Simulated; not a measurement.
# ZnAl2Se4La3Tl, a composed functional: a self-consistent calculation at fixed positions

Program: an electronic-structure code (development build), plane waves with its own PAW datasets. The cell is a stack of two films. It was generated, and needn't be a real material.

## Input

Lengths are in Å, energies in eV and positions fractional. Keys for the starting density, mixing and convergence are left out.

```yaml
crystal:
  lattice:
    - [5.30602, -0.012974, -0.010005]
    - [-0.012974, 5.259087, -0.031469]
    - [-0.021261, -0.066874, 11.409347]
  atoms:
    - { symbol: Zn, position: [0.536205, 0.603608, 0.469764] }
    - { symbol: Al, position: [0.065392, 0.648377, 0.201963] }
    - { symbol: Se, position: [0.800813, 0.883802, 0.326456] }
    - { symbol: Se, position: [0.776503, 0.409776, 0.070506] }
    - { symbol: Se, position: [0.278958, 0.390142, 0.316832] }
    - { symbol: Se, position: [0.33204, 0.843196, 0.058834] }
    - { symbol: Al, position: [0.031658, 0.168308, 0.452839] }
    - { symbol: La, position: [0.208912, 0.995985, 0.861149] }
    - { symbol: La, position: [0.702605, 0.477494, 0.846227] }
    - { symbol: La, position: [0.721823, 0.96939, 0.655423] }
    - { symbol: Tl, position: [0.238509, 0.449955, 0.656479] }
kpoints:
  mp_grid: { grid: [4, 4, 2], shift: [0.5, 0.5, 0.5] }
magnetization:
  spin_polarized: false
scf:
  occupations: { method: fermi_dirac }
  lower_state_search: "off"
hamiltonian:
  pseudopotentials: { kind: paw }
  xc: { exchange: rpw86, correlation: pbe }
basis:
  ecutwfc: 420
```

## Result

- Free energy: -56906.1695 eV per cell, -5173.2881 eV per atom (its zero depends on the PAW datasets)
- Energy extrapolated to zero smearing: -56906.0584 eV per cell
- Valence electrons: 128
- k-points at the start of the run: 16
- Spin: not polarised

Electrons near each atom are the smooth valence density's integral over a sphere (radii in Å: Zn 1.40, Al 1.40, Se 1.40, La 1.40, Tl 1.40). The spheres may overlap, only waves up to 11 Å⁻¹ are summed, and the values aren't ionic charges.

| Atom | Electrons |
|---|---|
| Zn 1 | 11.18 |
| Al 2 | 2.42 |
| Se 3 | 15.14 |
| Se 4 | 15.09 |
| Se 5 | 15.28 |
| Se 6 | 15.20 |
| Al 7 | 2.09 |
| La 8 | 8.39 |
| La 9 | 8.37 |
| La 10 | 8.29 |
| Tl 11 | 11.38 |

Long-wave Fourier components of the smooth valence density, as its integral over the cell times exp(-iG·r), in electrons:

| h k l | d, Å | Re | Im |
|---|---|---|---|
| 0 0 1 | 11.409 | 1.62 | -11.0 |
| 0 0 2 | 5.704 | 0.55 | 3.43 |
| 1 0 0 | 5.306 | -10.6 | -0.41 |
| 0 1 0 | 5.259 | -15.2 | 8.07 |
| 1 0 -1 | 4.818 | 1.12 | 0.22 |
| 1 0 1 | 4.804 | 6.44 | -1.14 |
| 0 1 -1 | 4.798 | 0.17 | -3.13 |
| 0 1 1 | 4.754 | 10.3 | 1.81 |
| 1 0 -2 | 3.893 | -10.1 | 2.66 |
| 0 1 -2 | 3.889 | -3.25 | 4.31 |
| 1 0 2 | 3.878 | -13.6 | 4.60 |
| 0 1 2 | 3.844 | -5.76 | 13.6 |
| 0 0 3 | 3.803 | 27.0 | -16.2 |
| 1 -1 0 | 3.744 | 12.0 | 11.1 |

This state isn't known to be the ground state.
